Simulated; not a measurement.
# Cd2I4, PBE: a self-consistent calculation at fixed positions

Program: an electronic-structure code (development build), plane waves with its own PAW datasets. The cell is strained, with displaced atoms. It was generated, and needn't be a real material.

## Input

Lengths are in Å, energies in eV and positions fractional. Keys for the starting density, mixing and convergence are left out.

```yaml
crystal:
  lattice:
    - [6.435392, 3.6726, -0.04473]
    - [-2.14795, 3.677484, 0.078511]
    - [2.044132, 3.76406, 6.964765]
  atoms:
    - { symbol: Cd, position: [0.003743, 0.984586, 0.9901] }
    - { symbol: Cd, position: [0.516674, 0.512863, 0.988369] }
    - { symbol: I, position: [0.019277, 0.356603, 0.275267] }
    - { symbol: I, position: [0.587719, 0.837732, 0.238418] }
    - { symbol: I, position: [0.450691, 0.099212, 0.776575] }
    - { symbol: I, position: [0.970899, 0.635271, 0.740277] }
kpoints:
  mp_grid: { grid: [3, 5, 3], shift: [0.5, 0.0, 0.5] }
magnetization:
  spin_polarized: false
scf:
  occupations: { method: fermi_dirac }
  lower_state_search: "off"
hamiltonian:
  pseudopotentials: { kind: paw }
  xc: pbe
basis:
  ecutwfc: 420
```

## Result

- Free energy: -46563.6899 eV per cell, -7760.6150 eV per atom (its zero depends on the PAW datasets)
- Energy extrapolated to zero smearing: -46563.6899 eV per cell
- Valence electrons: 108
- k-points at the start of the run: 23
- Spin: not polarised

Electrons near each atom are the smooth valence density's integral over a sphere (radii in Å: Cd 1.40, I 1.40). The spheres may overlap, only waves up to 11 Å⁻¹ are summed, and the values aren't ionic charges.

| Atom | Electrons |
|---|---|
| Cd 1 | 18.61 |
| Cd 2 | 18.57 |
| I 3 | 15.07 |
| I 4 | 15.10 |
| I 5 | 15.10 |
| I 6 | 15.09 |

Long-wave Fourier components of the smooth valence density, as its integral over the cell times exp(-iG·r), in electrons:

| h k l | d, Å | Re | Im |
|---|---|---|---|
| 0 0 1 | 6.944 | 36.7 | 2.34 |
| 1 0 0 | 6.569 | 2.78 | 5.67 |
| 1 0 1 | 6.505 | 1.25 | -0.14 |
| 0 1 1 | 4.112 | 2.46 | 6.13 |
| 0 1 0 | 4.029 | 0.64 | 5.72 |
| 1 0 -1 | 3.947 | -11.6 | 2.48 |
| 1 0 2 | 3.905 | 0.61 | -2.66 |
| 1 -1 0 | 3.706 | 10.8 | 0.09 |
| 2 0 1 | 3.704 | 5.20 | 2.60 |
| 1 1 1 | 3.675 | 4.76 | -0.10 |
| 0 0 2 | 3.472 | -14.9 | 8.20 |
| 1 -1 -1 | 3.322 | -9.96 | 0.86 |
| 2 0 0 | 3.284 | 62.5 | -5.75 |
| 1 1 2 | 3.284 | 64.7 | 1.17 |

This state isn't known to be the ground state.
